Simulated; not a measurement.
# Ba2As4Sn4, a composed functional: a self-consistent calculation at fixed positions

Program: an electronic-structure code (development build), plane waves with its own PAW datasets. The cell is a known structure type with other elements put in, at an estimated volume. It was generated, and needn't be a real material.

## Input

Lengths are in Å, energies in eV and positions fractional. Keys for the starting density, mixing and convergence are left out.

```yaml
crystal:
  lattice:
    - [4.931697, 0.0, 0.0]
    - [0.0, 4.931697, 0.0]
    - [0.0, 0.0, 11.536271]
  atoms:
    - { symbol: Ba, position: [0.25, 0.25, 0.74427] }
    - { symbol: Ba, position: [0.75, 0.75, 0.25573] }
    - { symbol: As, position: [0.25, 0.25, 0.13212] }
    - { symbol: As, position: [0.75, 0.75, 0.86788] }
    - { symbol: As, position: [0.75, 0.25, 0.5] }
    - { symbol: As, position: [0.25, 0.75, 0.5] }
    - { symbol: Sn, position: [0.25, 0.25, 0.3756] }
    - { symbol: Sn, position: [0.75, 0.75, 0.6244] }
    - { symbol: Sn, position: [0.75, 0.25, 0.0] }
    - { symbol: Sn, position: [0.25, 0.75, 0.0] }
kpoints:
  mp_grid: { grid: [4, 4, 2], shift: [0.0, 0.0, 0.5] }
magnetization:
  spin_polarized: false
scf:
  occupations: { method: gaussian, width: 0.0281 }
  lower_state_search: "off"
hamiltonian:
  pseudopotentials: { kind: paw }
  xc: { exchange: { rpw86: 0.16, b88: 0.84 }, correlation: pbe }
basis:
  ecutwfc: 420
```

## Result

- Free energy: -55636.5508 eV per cell, -5563.6551 eV per atom (its zero depends on the PAW datasets)
- Energy extrapolated to zero smearing: -55636.5501 eV per cell
- Valence electrons: 136
- k-points at the start of the run: 6
- Spin: not polarised

Electrons near each atom are the smooth valence density's integral over a sphere (radii in Å: Ba 1.40, As 1.40, Sn 1.40). The spheres may overlap, only waves up to 11 Å⁻¹ are summed, and the values aren't ionic charges.

| Atom | Electrons |
|---|---|
| Ba 1 | 7.34 |
| Ba 2 | 7.34 |
| As 3 | 13.97 |
| As 4 | 13.97 |
| As 5 | 13.94 |
| As 6 | 13.94 |
| Sn 7 | 12.24 |
| Sn 8 | 12.24 |
| Sn 9 | 12.20 |
| Sn 10 | 12.20 |

Long-wave Fourier components of the smooth valence density, as its integral over the cell times exp(-iG·r), in electrons:

| h k l | d, Å | Re | Im |
|---|---|---|---|
| 0 0 1 | 11.536 | -2.34 | 0.00 |
| 0 0 2 | 5.768 | 33.8 | 0.00 |
| 0 1 1 | 4.535 | -21.7 | 0.00 |
| 0 1 -1 | 4.535 | 21.7 | 0.00 |
| 1 0 1 | 4.535 | -21.7 | 0.00 |
| 1 0 -1 | 4.535 | 21.7 | 0.00 |
| 0 0 3 | 3.845 | -7.35 | 0.00 |
| 0 1 2 | 3.748 | -4.23 | 0.00 |
| 0 1 -2 | 3.748 | 4.23 | 0.00 |
| 1 0 2 | 3.748 | -4.23 | 0.00 |
| 1 0 -2 | 3.748 | 4.23 | 0.00 |
| 1 1 0 | 3.487 | -8.58 | 0.00 |
| 1 -1 0 | 3.487 | 8.58 | 0.00 |
| 1 1 1 | 3.338 | -5.33 | 0.00 |

This state isn't known to be the ground state.
